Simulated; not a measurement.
# Al4Sr, HSE06: a self-consistent calculation at fixed positions

Program: an electronic-structure code (development build), plane waves with its own PAW datasets. The cell is strained, with displaced atoms. It was generated, and needn't be a real material.

## Input

Lengths are in Å, energies in eV and positions fractional. Keys for the starting density, mixing and convergence are left out.

```yaml
crystal:
  lattice:
    - [6.8e-05, 4.522238, -0.000184]
    - [4.52267, 6.8e-05, 0.000134]
    - [2.261202, 2.261383, -5.645056]
  atoms:
    - { symbol: Al, position: [0.732411, 0.208045, 0.554393] }
    - { symbol: Al, position: [0.24207, 0.73519, 0.494457] }
    - { symbol: Al, position: [0.411867, 0.350706, 0.209902] }
    - { symbol: Al, position: [0.617516, 0.565432, 0.798328] }
    - { symbol: Sr, position: [0.008897, 0.945713, 0.035666] }
kpoints:
  mp_grid: { grid: [3, 3, 2], shift: [0, 0, 0] }
magnetization:
  spin_polarized: false
scf:
  occupations: { method: cold, width: 0.1242 }
hamiltonian:
  pseudopotentials: { kind: paw }
  xc: hse06
basis:
  ecutwfc: 420
```

## Result

The hybrid ran on the mesh above. Its free energy and density were then corrected to a 4×4×3 mesh, by adding the change that a PBE run showed between the two meshes.

- Free energy: -5698.7273 eV per cell, -1139.7455 eV per atom (its zero depends on the PAW datasets)
- Valence electrons: 22
- k-points at the start of the run: 10
- Spin: not polarised

Electrons near each atom are the smooth valence density's integral over a sphere (radii in Å: Al 1.40, Sr 1.40). The spheres may overlap, only waves up to 11 Å⁻¹ are summed, and the values aren't ionic charges.

| Atom | Electrons |
|---|---|
| Al 1 | 1.93 |
| Al 2 | 1.92 |
| Al 3 | 2.14 |
| Al 4 | 2.22 |
| Sr 5 | 8.04 |

Long-wave Fourier components of the smooth valence density, as its integral over the cell times exp(-iG·r), in electrons:

| h k l | d, Å | Re | Im |
|---|---|---|---|
| 0 0 1 | 5.645 | 4.83 | -1.17 |
| 0 1 0 | 4.198 | 4.18 | 1.62 |
| 0 1 1 | 4.198 | 4.44 | 0.23 |
| 1 0 1 | 4.198 | 3.52 | -1.48 |
| 1 0 0 | 4.198 | 4.09 | -0.17 |
| 1 1 1 | 3.198 | 4.90 | 0.35 |
| 1 -1 0 | 3.198 | 4.42 | -2.25 |
| 0 1 -1 | 2.893 | 3.81 | 2.42 |
| 1 0 2 | 2.893 | 4.46 | -2.27 |
| 0 1 2 | 2.893 | 4.42 | -0.37 |
| 1 0 -1 | 2.893 | 4.85 | 0.77 |
| 0 0 2 | 2.822 | 3.75 | -1.98 |
| 1 -1 1 | 2.783 | 4.16 | -2.59 |
| 1 1 2 | 2.783 | 4.93 | -0.66 |

This state isn't known to be the ground state.
